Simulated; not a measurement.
# V2O2, LDA +U: a self-consistent calculation at fixed positions

Program: an electronic-structure code (development build), plane waves with its own PAW datasets. The cell is a known structure type with other elements put in, at an estimated volume. It was generated, and needn't be a real material.

## Input

Lengths are in Å, energies in eV and positions fractional. Keys for the starting density, mixing and convergence are left out.

```yaml
crystal:
  lattice:
    - [4.36019498, 2.18009749, 2.18009749]
    - [2.18009749, 4.36019498, 2.18009749]
    - [2.18009749, 2.18009749, 4.36019498]
  atoms:
    - { symbol: V, position: [0.0, 0.0, 0.0], spin: 3.0 }
    - { symbol: V, position: [0.5, 0.5, 0.5], spin: -3.0 }
    - { symbol: O, position: [0.25, 0.25, 0.25] }
    - { symbol: O, position: [0.75, 0.75, 0.75] }
kpoints:
  mp_grid: { grid: [7, 7, 7], shift: [0.5, 0.5, 0.5] }
magnetization:
  spin_polarized: true
scf:
  occupations: { method: fermi_dirac }
hamiltonian:
  pseudopotentials: { kind: paw }
  xc: lda
  hubbard:
    projectors: all-electron-ortho-atomic
    sites: [{ species: V, l: d, u_eff: 6.49 }]
basis:
  ecutwfc: 420
```

## Result

- Free energy: -6827.3733 eV per cell, -1706.8433 eV per atom (its zero depends on the PAW datasets)
- Energy extrapolated to zero smearing: -6827.3733 eV per cell
- Valence electrons: 38
- k-points at the start of the run: 44
- Spin: collinear
- Total spin moment of the cell: about 0.0 μB

Electrons near each atom are the smooth valence density's integral over a sphere (radii in Å: V 1.40, O 0.95). The spheres may overlap, only waves up to 11 Å⁻¹ are summed, and the values aren't ionic charges. The spin moments are the program's own, from other spheres that don't overlap.

| Atom | Electrons | Spin moment, μB |
|---|---|---|
| V 1 | 12.27 | 2.30 |
| V 2 | 12.27 | -2.30 |
| O 3 | 5.76 | 0.00 |
| O 4 | 5.76 | 0.00 |

Long-wave Fourier components of the smooth valence density, as its integral over the cell times exp(-iG·r), in electrons:

| h k l | d, Å | Re | Im |
|---|---|---|---|
| 2 2 2 | 2.517 | 6.79 | 0.00 |
| 0 1 1 | 2.517 | 6.77 | 0.00 |
| 1 0 1 | 2.517 | 6.77 | 0.00 |
| 1 1 0 | 2.517 | 6.77 | 0.00 |
| 1 1 2 | 2.180 | 19.5 | 0.00 |
| 1 2 1 | 2.180 | 19.5 | 0.00 |
| 2 1 1 | 2.180 | 19.5 | 0.00 |
| 2 3 3 | 1.542 | 11.8 | 0.00 |
| 3 2 3 | 1.542 | 11.8 | 0.00 |
| 3 3 2 | 1.542 | 11.8 | 0.00 |
| 0 1 -1 | 1.542 | 11.8 | 0.00 |
| 1 0 -1 | 1.542 | 11.8 | 0.00 |
| 1 -1 0 | 1.542 | 11.8 | 0.00 |
| 3 1 2 | 1.315 | 3.14 | 0.00 |

This state isn't known to be the ground state.
